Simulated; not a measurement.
# LiOs2F6Cl, PBE: a self-consistent calculation at fixed positions

Program: an electronic-structure code (development build), plane waves with its own PAW datasets. The cell is a known structure type with other elements put in, at an estimated volume. It was generated, and needn't be a real material.

## Input

Lengths are in Å, energies in eV and positions fractional. Keys for the starting density, mixing and convergence are left out.

```yaml
crystal:
  lattice:
    - [5.399069, 0.0, 0.0]
    - [-2.699535, 4.675734, 0.0]
    - [0.0, 0.0, 7.576321]
  atoms:
    - { symbol: Li, position: [0.0, 0.0, 0.0] }
    - { symbol: Os, position: [0.3333, 0.6667, 0.0] }
    - { symbol: Os, position: [0.6667, 0.3333, 0.0] }
    - { symbol: F, position: [0.0, 0.63615, 0.1334] }
    - { symbol: F, position: [0.36385, 0.36385, 0.1334] }
    - { symbol: F, position: [0.63615, 0.0, 0.1334] }
    - { symbol: F, position: [0.36385, 0.0, 0.8666] }
    - { symbol: F, position: [0.63615, 0.63615, 0.8666] }
    - { symbol: F, position: [0.0, 0.36385, 0.8666] }
    - { symbol: Cl, position: [0.0, 0.0, 0.5] }
kpoints:
  mp_grid: { grid: [4, 4, 3], shift: [0.0, 0.0, 0.0] }
magnetization:
  spin_polarized: false
scf:
  occupations: { method: fermi_dirac }
  lower_state_search: "off"
hamiltonian:
  pseudopotentials: { kind: paw }
  xc: pbe
basis:
  ecutwfc: 420
```

## Result

- Free energy: -28896.3871 eV per cell, -2889.6387 eV per atom (its zero depends on the PAW datasets)
- Energy extrapolated to zero smearing: -28896.1627 eV per cell
- Valence electrons: 84
- k-points at the start of the run: 17
- Spin: not polarised

Electrons near each atom are the smooth valence density's integral over a sphere (radii in Å: Li 1.40, Os 1.40, F 0.96, Cl 1.28). The spheres may overlap, only waves up to 11 Å⁻¹ are summed, and the values aren't ionic charges.

| Atom | Electrons |
|---|---|
| Li 1 | 2.71 |
| Os 2 | 15.30 |
| Os 3 | 15.30 |
| F 4 | 6.76 |
| F 5 | 6.76 |
| F 6 | 6.76 |
| F 7 | 6.76 |
| F 8 | 6.76 |
| F 9 | 6.76 |
| Cl 10 | 6.02 |

Long-wave Fourier components of the smooth valence density, as its integral over the cell times exp(-iG·r), in electrons:

| h k l | d, Å | Re | Im |
|---|---|---|---|
| 0 0 1 | 7.576 | 51.5 | 0.00 |
| 0 1 0 | 4.676 | -8.61 | 0.00 |
| 1 0 0 | 4.676 | -8.61 | 0.00 |
| 1 -1 0 | 4.676 | -8.63 | 0.00 |
| 1 0 1 | 3.979 | -16.5 | 0.00 |
| 1 0 -1 | 3.979 | -16.5 | 0.00 |
| 0 1 1 | 3.979 | -16.5 | 0.00 |
| 0 1 -1 | 3.979 | -16.5 | 0.00 |
| 1 -1 1 | 3.979 | -16.5 | 0.00 |
| 1 -1 -1 | 3.979 | -16.5 | 0.00 |
| 0 0 2 | 3.788 | 24.7 | 0.00 |
| 0 1 2 | 2.943 | -3.40 | 0.00 |
| 0 1 -2 | 2.943 | -3.40 | 0.00 |
| 1 0 2 | 2.943 | -3.40 | 0.00 |

This state isn't known to be the ground state.
